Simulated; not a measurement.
# H4YClBi2, PBE: a self-consistent calculation at fixed positions

Program: an electronic-structure code (development build), plane waves with its own PAW datasets. The cell is a known structure type with other elements put in, then strained and with its atoms displaced. It was generated, and needn't be a real material.

## Input

Lengths are in Å, energies in eV and positions fractional. Keys for the starting density, mixing and convergence are left out.

```yaml
crystal:
  lattice:
    - [3.891098, 0.010631, -0.006296]
    - [0.010631, 3.864572, 0.019344]
    - [-0.014531, 0.04465, 8.879359]
  atoms:
    - { symbol: H, position: [0.511942, 0.094886, 0.86405] }
    - { symbol: H, position: [0.034691, 0.488011, 0.795015] }
    - { symbol: H, position: [0.538222, 0.039555, 0.176729] }
    - { symbol: H, position: [0.077837, 0.433508, 0.153081] }
    - { symbol: "Y", position: [0.005001, 0.936534, 0.019005] }
    - { symbol: Cl, position: [0.976395, 0.934204, 0.50524] }
    - { symbol: Bi, position: [0.459541, 0.532404, 0.729384] }
    - { symbol: Bi, position: [0.452175, 0.510158, 0.31206] }
kpoints:
  mp_grid: { grid: [5, 5, 2], shift: [0.0, 0.0, 0.0] }
magnetization:
  spin_polarized: false
scf:
  occupations: { method: fermi_dirac }
  lower_state_search: "off"
hamiltonian:
  pseudopotentials: { kind: paw }
  xc: pbe
basis:
  ecutwfc: 420
```

## Result

- Free energy: -29784.3756 eV per cell, -3723.0470 eV per atom (its zero depends on the PAW datasets)
- Energy extrapolated to zero smearing: -29784.3171 eV per cell
- Valence electrons: 52
- k-points at the start of the run: 26
- Spin: not polarised

Electrons near each atom are the smooth valence density's integral over a sphere (radii in Å: H 0.66, Y 1.40, Cl 1.28, Bi 1.40). The spheres may overlap, only waves up to 11 Å⁻¹ are summed, and the values aren't ionic charges.

| Atom | Electrons |
|---|---|
| H 1 | 0.63 |
| H 2 | 0.69 |
| H 3 | 0.62 |
| H 4 | 0.65 |
| Y 5 | 8.78 |
| Cl 6 | 6.18 |
| Bi 7 | 12.87 |
| Bi 8 | 12.69 |

Long-wave Fourier components of the smooth valence density, as its integral over the cell times exp(-iG·r), in electrons:

| h k l | d, Å | Re | Im |
|---|---|---|---|
| 0 0 1 | 8.879 | -1.84 | -0.04 |
| 0 0 2 | 4.439 | -7.33 | 2.46 |
| 1 0 0 | 3.891 | -7.89 | -5.20 |
| 0 1 0 | 3.864 | -9.27 | 6.02 |
| 1 0 -1 | 3.568 | 6.32 | 1.50 |
| 1 0 1 | 3.559 | 5.75 | -0.76 |
| 0 1 1 | 3.556 | 5.29 | -1.72 |
| 0 1 -1 | 3.530 | 7.52 | 1.04 |
| 0 0 3 | 2.960 | 8.97 | -5.74 |
| 1 0 -2 | 2.931 | 19.4 | 8.95 |
| 0 1 2 | 2.929 | 21.2 | -2.82 |
| 1 0 2 | 2.921 | 21.3 | -1.11 |
| 0 1 -2 | 2.900 | 19.9 | 6.08 |
| 1 1 0 | 2.749 | 18.7 | 6.22 |

This state isn't known to be the ground state.
